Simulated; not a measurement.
# Re2Ag2O8, PBE: a self-consistent calculation at fixed positions

Program: an electronic-structure code (development build), plane waves with its own PAW datasets. The cell matches entry 2008824 of the Crystallography Open Database, at 1.018 times its volume per atom.

## Input

Lengths are in Å, energies in eV and positions fractional. Keys for the starting density, mixing and convergence are left out.

```yaml
crystal:
  lattice:
    - [0.0, 5.404282, 0.0]
    - [5.404282, 0.0, 0.0]
    - [2.702141, 2.702141, -5.931593]
  atoms:
    - { symbol: Re, position: [0.375, 0.125, 0.75] }
    - { symbol: Re, position: [0.625, 0.875, 0.25] }
    - { symbol: Ag, position: [0.125, 0.375, 0.25] }
    - { symbol: Ag, position: [0.875, 0.625, 0.75] }
    - { symbol: O, position: [0.42408, 0.27248, 0.91624] }
    - { symbol: O, position: [0.77248, 0.65968, 0.41624] }
    - { symbol: O, position: [0.15968, 0.81128, 0.91624] }
    - { symbol: O, position: [0.31128, 0.92408, 0.41624] }
    - { symbol: O, position: [0.57592, 0.72752, 0.08376] }
    - { symbol: O, position: [0.22752, 0.34032, 0.58376] }
    - { symbol: O, position: [0.84032, 0.18872, 0.08376] }
    - { symbol: O, position: [0.68872, 0.07592, 0.58376] }
kpoints:
  mp_grid: { grid: [4, 4, 3], shift: [0.5, 0.5, 0.0] }
magnetization:
  spin_polarized: false
scf:
  occupations: { method: fermi_dirac }
  lower_state_search: "off"
hamiltonian:
  pseudopotentials: { kind: paw }
  xc: pbe
basis:
  ecutwfc: 420
```

## Result

- Free energy: -41452.4765 eV per cell, -3454.3730 eV per atom (its zero depends on the PAW datasets)
- Energy extrapolated to zero smearing: -41452.4765 eV per cell
- Valence electrons: 116
- k-points at the start of the run: 24
- Spin: not polarised

Electrons near each atom are the smooth valence density's integral over a sphere (radii in Å: Re 1.40, Ag 1.40, O 0.95). The spheres may overlap, only waves up to 11 Å⁻¹ are summed, and the values aren't ionic charges.

| Atom | Electrons |
|---|---|
| Re 1 | 15.53 |
| Re 2 | 15.53 |
| Ag 3 | 17.73 |
| Ag 4 | 17.73 |
| O 5 | 5.73 |
| O 6 | 5.73 |
| O 7 | 5.73 |
| O 8 | 5.73 |
| O 9 | 5.73 |
| O 10 | 5.73 |
| O 11 | 5.73 |
| O 12 | 5.73 |

Long-wave Fourier components of the smooth valence density, as its integral over the cell times exp(-iG·r), in electrons:

| h k l | d, Å | Re | Im |
|---|---|---|---|
| 0 1 0 | 4.918 | -0.32 | 0.00 |
| 0 1 1 | 4.918 | -0.32 | 0.00 |
| 1 0 0 | 4.918 | 0.32 | 0.00 |
| 1 0 1 | 4.918 | -0.32 | 0.00 |
| 1 1 0 | 3.212 | -45.0 | 0.00 |
| 1 1 2 | 3.212 | 45.0 | 0.00 |
| 1 -1 1 | 3.212 | 45.0 | 0.00 |
| 1 -1 -1 | 3.212 | -45.0 | 0.00 |
| 0 1 2 | 3.191 | -0.54 | 0.00 |
| 0 1 -1 | 3.191 | -0.54 | 0.00 |
| 1 0 2 | 3.191 | 0.54 | 0.00 |
| 1 0 -1 | 3.191 | -0.54 | 0.00 |
| 0 0 2 | 2.966 | -23.5 | 0.00 |
| 0 2 1 | 2.702 | 20.3 | 0.00 |

This state isn't known to be the ground state.
